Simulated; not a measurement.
# Cu2CeSb2, PBEsol +U with spin-orbit coupling: a self-consistent calculation at fixed positions

Program: an electronic-structure code (development build), plane waves with its own PAW datasets. The cell is a known structure type with other elements put in, then strained and with its atoms displaced. It was generated, and needn't be a real material.

## Input

Lengths are in Å, energies in eV and positions fractional. Keys for the starting density, mixing and convergence are left out.

```yaml
crystal:
  lattice:
    - [0.060248, 4.326667, 0.006431]
    - [4.339464, 0.060248, 0.001912]
    - [2.197382, 2.185138, -5.734761]
  atoms:
    - { symbol: Cu, position: [0.355506, 0.36748, 0.208452], spin: 1, spin_axis: [0.3371, 0.33522, -0.87977] }
    - { symbol: Cu, position: [0.571556, 0.659902, 0.749128], spin: 1, spin_axis: [0.3371, 0.33522, -0.87977] }
    - { symbol: Ce, position: [0.04733, 0.016105, 0.967643], spin: 1, spin_axis: [0.3371, 0.33522, -0.87977] }
    - { symbol: Sb, position: [0.72666, 0.296002, 0.443363] }
    - { symbol: Sb, position: [0.266299, 0.810256, 0.505803] }
kpoints:
  mp_grid: { grid: [5, 5, 3], shift: [0.5, 0.5, 0.5] }
magnetization:
  noncollinear: true
  spin_orbit: true
scf:
  occupations: { method: fermi_dirac, width: 0.0394 }
hamiltonian:
  pseudopotentials: { kind: paw_fr }
  xc: pbesol
  hubbard:
    projectors: all-electron-ortho-atomic
    sites:
      - { species: Ce, l: f, u_eff: 5.54 }
      - { species: Cu, l: d, u_eff: 5.62 }
basis:
  ecutwfc: 420
```

## Result

- Free energy: -32488.0681 eV per cell, -6497.6136 eV per atom (its zero depends on the PAW datasets)
- Energy extrapolated to zero smearing: -32488.0659 eV per cell
- Valence electrons: 80
- k-points at the start of the run: 75
- Spin: spinor wavefunctions
- Total spin moment of the cell: about (-0.1, -0.2, 0.0) μB

Electrons near each atom are the smooth valence density's integral over a sphere (radii in Å: Cu 1.40, Ce 1.40, Sb 1.40). The spheres may overlap, only waves up to 11 Å⁻¹ are summed, and the values aren't ionic charges. The spin moments are the program's own, under a smooth weight round each atom that overlaps its neighbours', so an atom can show some of a neighbour's spin and they needn't add up to the total.

| Atom | Electrons | Spin moment (x, y, z), μB |
|---|---|---|
| Cu 1 | 18.79 | 0.00, 0.00, 0.00 |
| Cu 2 | 18.80 | 0.00, 0.00, 0.00 |
| Ce 3 | 9.23 | -0.05, -0.14, 0.00 |
| Sb 4 | 13.29 | 0.00, 0.00, 0.00 |
| Sb 5 | 13.38 | 0.00, 0.00, 0.00 |

Eigenvalues of the Hubbard occupation matrices (spin and orbital together):

- Cu 1 3d: 0.97 0.97 0.98 0.98 0.99 0.99 0.99 0.99 0.99 0.99
- Cu 2 3d: 0.97 0.97 0.98 0.98 0.99 0.99 0.99 0.99 0.99 0.99
- Ce 3 4f: 0.00 0.00 0.00 0.00 0.00 0.00 0.01 0.01 0.01 0.01 0.01 0.01 0.01 1.00

Long-wave Fourier components of the smooth valence density, as its integral over the cell times exp(-iG·r), in electrons:

| h k l | d, Å | Re | Im |
|---|---|---|---|
| 0 0 1 | 5.739 | -11.4 | -1.55 |
| 0 1 0 | 4.059 | -12.1 | 0.72 |
| 0 1 1 | 4.057 | -26.7 | 0.27 |
| 1 0 0 | 4.051 | -21.0 | -7.85 |
| 1 0 1 | 4.044 | -8.59 | -7.77 |
| 1 1 1 | 3.107 | 16.0 | 9.70 |
| 1 -1 0 | 3.021 | 14.8 | 1.71 |
| 0 1 -1 | 2.871 | 26.1 | -6.91 |
| 1 0 -1 | 2.870 | 17.3 | -0.41 |
| 0 0 2 | 2.869 | -7.87 | -0.67 |
| 0 1 2 | 2.868 | 22.0 | 3.12 |
| 1 0 2 | 2.862 | 11.2 | 5.73 |
| 1 1 0 | 2.735 | 18.2 | -6.56 |
| 1 1 2 | 2.729 | 24.7 | 3.24 |

This state isn't known to be the ground state. An open f shell has many self-consistent states, and a run often ends in a higher one.
